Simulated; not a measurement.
# Cd4Br8Cl, PBE: a self-consistent calculation at fixed positions

Program: an electronic-structure code (development build), plane waves with its own PAW datasets. The cell is a crystal's, with a point defect. It was generated, and needn't be a real material.

## Input

Lengths are in Å, energies in eV and positions fractional. Keys for the starting density, mixing and convergence are left out.

```yaml
crystal:
  lattice:
    - [4.316596, 7.255025, -0.032166]
    - [-3.916504, 7.024032, 0.099166]
    - [-0.17014, -2.349367, 6.507789]
  atoms:
    - { symbol: Cd, position: [0.017632, 0.98859, 0.001094] }
    - { symbol: Cd, position: [0.994411, 0.504087, 0.984645] }
    - { symbol: Cd, position: [0.505117, 0.994509, 0.001031] }
    - { symbol: Cd, position: [0.505243, 0.508497, 0.008822] }
    - { symbol: Br, position: [0.146724, 0.112305, 0.761003] }
    - { symbol: Br, position: [0.132614, 0.623246, 0.735935] }
    - { symbol: Br, position: [0.628432, 0.132872, 0.760476] }
    - { symbol: Br, position: [0.633033, 0.635233, 0.768654] }
    - { symbol: Br, position: [0.374153, 0.380577, 0.246058] }
    - { symbol: Br, position: [0.387173, 0.872148, 0.238136] }
    - { symbol: Br, position: [0.865188, 0.388453, 0.241781] }
    - { symbol: Br, position: [0.872165, 0.876863, 0.26102] }
    - { symbol: Cl, position: [0.214539, 0.260303, 0.459352] }
kpoints:
  mp_grid: { grid: [3, 3, 3], shift: [0.0, 0.0, 0.5] }
magnetization:
  spin_polarized: false
scf:
  occupations: { method: fermi_dirac }
  lower_state_search: "off"
hamiltonian:
  pseudopotentials: { kind: paw }
  xc: pbe
basis:
  ecutwfc: 420
```

## Result

- Free energy: -56370.9477 eV per cell, -4336.2267 eV per atom (its zero depends on the PAW datasets)
- Energy extrapolated to zero smearing: -56370.8544 eV per cell
- Valence electrons: 143
- k-points at the start of the run: 14
- Spin: not polarised

Electrons near each atom are the smooth valence density's integral over a sphere (radii in Å: Cd 1.40, Br 1.40, Cl 1.28). The spheres may overlap, only waves up to 11 Å⁻¹ are summed, and the values aren't ionic charges.

| Atom | Electrons |
|---|---|
| Cd 1 | 18.48 |
| Cd 2 | 18.48 |
| Cd 3 | 18.54 |
| Cd 4 | 18.56 |
| Br 5 | 6.03 |
| Br 6 | 6.00 |
| Br 7 | 6.01 |
| Br 8 | 6.07 |
| Br 9 | 6.01 |
| Br 10 | 6.05 |
| Br 11 | 6.02 |
| Br 12 | 6.01 |
| Cl 13 | 6.11 |

Long-wave Fourier components of the smooth valence density, as its integral over the cell times exp(-iG·r), in electrons:

| h k l | d, Å | Re | Im |
|---|---|---|---|
| 1 0 0 | 7.148 | 0.09 | -6.03 |
| 0 1 0 | 6.886 | -0.57 | -1.87 |
| 1 1 0 | 6.722 | -6.80 | -3.31 |
| 0 0 1 | 6.516 | 67.5 | -1.09 |
| 1 1 -1 | 5.731 | 5.76 | -2.35 |
| 1 0 -1 | 5.399 | -2.16 | 3.10 |
| 0 1 -1 | 5.115 | 1.73 | 7.94 |
| 0 1 1 | 4.426 | -0.57 | 7.35 |
| 1 0 1 | 4.388 | -2.75 | 7.22 |
| 1 -1 0 | 4.110 | 4.52 | -1.77 |
| 1 1 1 | 4.051 | 4.24 | -4.28 |
| 2 1 -1 | 4.023 | 0.12 | -5.52 |
| 2 1 0 | 4.006 | -1.54 | 3.30 |
| 1 2 0 | 3.867 | 0.54 | 5.52 |

This state isn't known to be the ground state.
